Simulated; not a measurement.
# Br4Te2O10, LDA: a self-consistent calculation at fixed positions

Program: an electronic-structure code (development build), plane waves with its own PAW datasets. The cell is a known structure type with other elements put in, then strained and with its atoms displaced. It was generated, and needn't be a real material.

## Input

Lengths are in Å, energies in eV and positions fractional. Keys for the starting density, mixing and convergence are left out.

```yaml
crystal:
  lattice:
    - [0.08899, 5.910503, 0.039197]
    - [6.487064, -2.85325, 0.113904]
    - [-2.442561, 2.875534, -6.578912]
  atoms:
    - { symbol: Br, position: [0.318817, 0.39026, 0.811305] }
    - { symbol: Br, position: [0.285464, 0.904875, 0.313084] }
    - { symbol: Br, position: [0.619829, 0.068796, 0.830924] }
    - { symbol: Br, position: [0.614311, 0.525132, 0.29923] }
    - { symbol: Te, position: [0.944358, 0.733556, 0.813617] }
    - { symbol: Te, position: [0.937823, 0.203337, 0.327782] }
    - { symbol: O, position: [0.679222, 0.505476, 0.941007] }
    - { symbol: O, position: [0.875798, 0.004528, 0.46205] }
    - { symbol: O, position: [0.257146, 0.914147, 0.682351] }
    - { symbol: O, position: [0.97109, 0.382479, 0.186853] }
    - { symbol: O, position: [0.073003, 0.462285, 0.548047] }
    - { symbol: O, position: [0.811776, 0.971111, 0.053519] }
    - { symbol: O, position: [0.588624, 0.257081, 0.44617] }
    - { symbol: O, position: [0.214709, 0.765815, 0.960092] }
    - { symbol: O, position: [0.271535, 0.200173, 0.20063] }
    - { symbol: O, position: [0.756026, 0.711376, 0.691056] }
kpoints:
  mp_grid: { grid: [4, 3, 3], shift: [0.0, 0.0, 0.5] }
magnetization:
  spin_polarized: false
scf:
  occupations: { method: methfessel_paxton, width: 0.2609 }
  lower_state_search: "off"
hamiltonian:
  pseudopotentials: { kind: paw }
  xc: lda
basis:
  ecutwfc: 420
```

## Result

- Free energy: -29949.6052 eV per cell, -1871.8503 eV per atom (its zero depends on the PAW datasets)
- Energy extrapolated to zero smearing: -29949.5924 eV per cell
- Valence electrons: 120
- k-points at the start of the run: 19
- Spin: not polarised

Electrons near each atom are the smooth valence density's integral over a sphere (radii in Å: Br 1.40, Te 1.40, O 0.95). The spheres may overlap, only waves up to 11 Å⁻¹ are summed, and the values aren't ionic charges.

| Atom | Electrons |
|---|---|
| Br 1 | 5.60 |
| Br 2 | 5.60 |
| Br 3 | 5.58 |
| Br 4 | 5.58 |
| Te 5 | 15.42 |
| Te 6 | 15.07 |
| O 7 | 5.37 |
| O 8 | 5.46 |
| O 9 | 5.41 |
| O 10 | 5.47 |
| O 11 | 5.60 |
| O 12 | 5.60 |
| O 13 | 5.41 |
| O 14 | 5.33 |
| O 15 | 5.55 |
| O 16 | 5.88 |

Long-wave Fourier components of the smooth valence density, as its integral over the cell times exp(-iG·r), in electrons:

| h k l | d, Å | Re | Im |
|---|---|---|---|
| 0 0 1 | 6.546 | -0.78 | 0.04 |
| 0 1 0 | 6.064 | 3.73 | -2.36 |
| 0 1 -1 | 5.606 | 29.5 | 18.5 |
| 1 0 0 | 5.299 | 22.7 | 11.0 |
| 1 -1 1 | 5.158 | 24.5 | -6.13 |
| 1 0 1 | 4.683 | -3.55 | -3.88 |
| 1 -1 0 | 4.647 | 1.88 | -6.33 |
| 0 1 1 | 3.800 | -32.6 | 8.39 |
| 1 0 -1 | 3.719 | -2.21 | 2.31 |
| 1 -1 2 | 3.638 | -1.96 | 6.85 |
| 1 1 0 | 3.551 | 2.21 | 1.26 |
| 0 1 -2 | 3.469 | -2.10 | -0.81 |
| 1 -2 1 | 3.451 | 1.68 | -0.97 |
| 0 0 2 | 3.273 | -11.7 | 16.0 |

This state isn't known to be the ground state.
